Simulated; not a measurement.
# Cd2F2O2H2, r2SCAN: a self-consistent calculation at fixed positions

Program: an electronic-structure code (development build), plane waves with its own PAW datasets. The cell is a known structure type with other elements put in, at an estimated volume, with no exact symmetry. It was generated, and needn't be a real material.

## Input

Lengths are in Å, energies in eV and positions fractional. Keys for the starting density, mixing and convergence are left out.

```yaml
crystal:
  lattice:
    - [1.66344474, 2.89070178, 0.06951349]
    - [-1.63499446, 2.8742769, 0.05975628]
    - [0.02738014, 0.20942378, 9.43199858]
  atoms:
    - { symbol: Cd, position: [0.359811, 0.317227, 0.995771] }
    - { symbol: Cd, position: [0.629543, 0.683128, 0.500752] }
    - { symbol: F, position: [0.336944, 0.340151, 0.337504] }
    - { symbol: F, position: [0.635162, 0.696014, 0.838759] }
    - { symbol: O, position: [0.0273, 0.985093, 0.096134] }
    - { symbol: O, position: [0.0145, 0.033768, 0.603784] }
    - { symbol: H, position: [0.991025, 0.057419, 0.995524] }
    - { symbol: H, position: [0.012907, 0.984001, 0.506301] }
kpoints:
  mp_grid: { grid: [6, 6, 2], shift: [0.5, 0.5, 0.5] }
magnetization:
  spin_polarized: false
scf:
  occupations: { method: gaussian, width: 0.1508 }
  lower_state_search: "off"
hamiltonian:
  pseudopotentials: { kind: paw }
  xc: r2scan
basis:
  ecutwfc: 500
```

## Result

- Free energy: -19321.4183 eV per cell, -2415.1773 eV per atom (its zero depends on the PAW datasets)
- Energy extrapolated to zero smearing: -19321.4183 eV per cell
- Valence electrons: 68
- k-points at the start of the run: 36
- Spin: not polarised

Electrons near each atom are the smooth valence density's integral over a sphere (radii in Å: Cd 1.40, F 0.96, O 0.95, H 0.66). The spheres may overlap, only waves up to 11 Å⁻¹ are summed, and the values aren't ionic charges.

| Atom | Electrons |
|---|---|
| Cd 1 | 18.98 |
| Cd 2 | 19.00 |
| F 3 | 6.65 |
| F 4 | 6.67 |
| O 5 | 5.89 |
| O 6 | 5.93 |
| H 7 | 1.17 |
| H 8 | 1.24 |

Long-wave Fourier components of the smooth valence density, as its integral over the cell times exp(-iG·r), in electrons:

| h k l | d, Å | Re | Im |
|---|---|---|---|
| 0 0 1 | 9.425 | 0.21 | 0.85 |
| 0 0 2 | 4.712 | 32.0 | 1.88 |
| 0 0 3 | 3.142 | 0.63 | 1.35 |
| 1 1 0 | 2.880 | -6.28 | -2.02 |
| 1 0 0 | 2.874 | -14.0 | -2.29 |
| 0 1 0 | 2.850 | -5.71 | -0.10 |
| 1 1 1 | 2.789 | 7.61 | 18.7 |
| 1 0 1 | 2.770 | -6.83 | -15.5 |
| 0 1 1 | 2.741 | -6.28 | -16.4 |
| 1 0 -1 | 2.729 | 7.36 | -14.0 |
| 1 1 -1 | 2.721 | -8.77 | 18.9 |
| 0 1 -1 | 2.715 | 7.58 | -18.1 |
| 1 1 2 | 2.508 | -6.53 | -12.6 |
| 1 0 2 | 2.484 | -9.55 | -13.4 |

This state isn't known to be the ground state.
